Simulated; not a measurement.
# AlPt, a composed functional: a self-consistent calculation at fixed positions

Program: an electronic-structure code (development build), plane waves with its own PAW datasets. The cell is a known structure type with other elements put in, at an estimated volume. It was generated, and needn't be a real material.

## Input

Lengths are in Å, energies in eV and positions fractional. Keys for the starting density, mixing and convergence are left out.

```yaml
crystal:
  lattice:
    - [3.054627, 0.0, 0.0]
    - [0.0, 3.054627, 0.0]
    - [0.0, 0.0, 3.054627]
  atoms:
    - { symbol: Al, position: [0.0, 0.0, 0.0] }
    - { symbol: Pt, position: [0.5, 0.5, 0.5] }
kpoints:
  mp_grid: { grid: [6, 6, 6], shift: [0.5, 0.5, 0.5] }
magnetization:
  spin_polarized: false
scf:
  occupations: { method: fermi_dirac, width: 0.0437 }
  lower_state_search: "off"
hamiltonian:
  pseudopotentials: { kind: paw }
  xc: { exchange: slater, correlation: lda }
basis:
  ecutwfc: 420
```

## Result

- Free energy: -12759.7872 eV per cell, -6379.8936 eV per atom (its zero depends on the PAW datasets)
- Energy extrapolated to zero smearing: -12759.7838 eV per cell
- Valence electrons: 21
- k-points at the start of the run: 10
- Spin: not polarised

Electrons near each atom are the smooth valence density's integral over a sphere (radii in Å: Al 1.40, Pt 1.40). The spheres may overlap, only waves up to 11 Å⁻¹ are summed, and the values aren't ionic charges.

| Atom | Electrons |
|---|---|
| Al 1 | 2.45 |
| Pt 2 | 17.24 |

Long-wave Fourier components of the smooth valence density, as its integral over the cell times exp(-iG·r), in electrons:

| h k l | d, Å | Re | Im |
|---|---|---|---|
| 0 0 1 | 3.055 | -10.5 | 0.00 |
| 0 1 0 | 3.055 | -10.5 | 0.00 |
| 1 0 0 | 3.055 | -10.5 | 0.00 |
| 0 1 1 | 2.160 | 7.13 | 0.00 |
| 0 1 -1 | 2.160 | 7.13 | 0.00 |
| 1 0 1 | 2.160 | 7.13 | 0.00 |
| 1 0 -1 | 2.160 | 7.13 | 0.00 |
| 1 1 0 | 2.160 | 7.13 | 0.00 |
| 1 -1 0 | 2.160 | 7.13 | 0.00 |
| 1 1 1 | 1.764 | -5.11 | 0.00 |
| 1 1 -1 | 1.764 | -5.11 | 0.00 |
| 1 -1 1 | 1.764 | -5.11 | 0.00 |
| 1 -1 -1 | 1.764 | -5.11 | 0.00 |
| 0 0 2 | 1.527 | 3.36 | 0.00 |

This state isn't known to be the ground state.
